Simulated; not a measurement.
# CoCr, PBE: a self-consistent calculation at fixed positions

Program: an electronic-structure code (development build), plane waves with its own PAW datasets. The cell is a known structure type with other elements put in, at an estimated volume. It was generated, and needn't be a real material.

## Input

Lengths are in Å, energies in eV and positions fractional. Keys for the starting density, mixing and convergence are left out.

```yaml
crystal:
  lattice:
    - [2.56190293, 0.0, 0.0]
    - [0.0, 2.56190293, 0.0]
    - [0.0, 0.0, 3.62307787]
  atoms:
    - { symbol: Co, position: [0.0, 0.0, 0.0], spin: 1.94, spin_axis: [-0.68731, -0.15013, 0.71068] }
    - { symbol: Cr, position: [0.5, 0.5, 0.5], spin: 1.94, spin_axis: [0.2033, 0.80362, -0.55935] }
kpoints:
  mp_grid: { grid: [7, 7, 5], shift: [0.0, 0.0, 0.5] }
magnetization:
  noncollinear: true
  spin_orbit: false
scf:
  occupations: { method: fermi_dirac }
hamiltonian:
  pseudopotentials: { kind: paw }
  xc: pbe
basis:
  ecutwfc: 420
```

## Result

The moments were held by a constraint that the input above leaves out: spin_locking {"lock_directions": true}.

- Free energy: -8503.7325 eV per cell, -4251.8662 eV per atom (its zero depends on the PAW datasets)
- Energy extrapolated to zero smearing: -8503.7012 eV per cell
- Valence electrons: 31
- k-points at the start of the run: 30
- Spin: spinor wavefunctions, with every site's spin moment under 0.01 μB

Electrons near each atom are the smooth valence density's integral over a sphere (radii in Å: Co 1.39, Cr 1.40). The spheres may overlap, only waves up to 11 Å⁻¹ are summed, and the values aren't ionic charges.

| Atom | Electrons |
|---|---|
| Co 1 | 16.99 |
| Cr 2 | 13.76 |

Long-wave Fourier components of the smooth valence density, as the integral over the cell of the density times exp(-iG·r), in electrons:

| h k l | d, Å | Re | Im |
|---|---|---|---|
| 0 0 1 | 3.623 | 3.24 | 0.00 |
| 0 1 0 | 2.562 | 3.19 | 0.00 |
| 1 0 0 | 2.562 | 3.19 | 0.00 |
| 0 1 1 | 2.092 | 16.7 | 0.00 |
| 0 1 -1 | 2.092 | 16.7 | 0.00 |
| 1 0 1 | 2.092 | 16.7 | 0.00 |
| 1 0 -1 | 2.092 | 16.7 | 0.00 |
| 0 0 2 | 1.812 | 14.5 | 0.00 |
| 1 1 0 | 1.812 | 14.5 | 0.00 |
| 1 -1 0 | 1.812 | 14.5 | 0.00 |
| 1 1 1 | 1.620 | 2.73 | 0.00 |
| 1 1 -1 | 1.620 | 2.73 | 0.00 |
| 1 -1 1 | 1.620 | 2.73 | 0.00 |
| 1 -1 -1 | 1.620 | 2.73 | 0.00 |
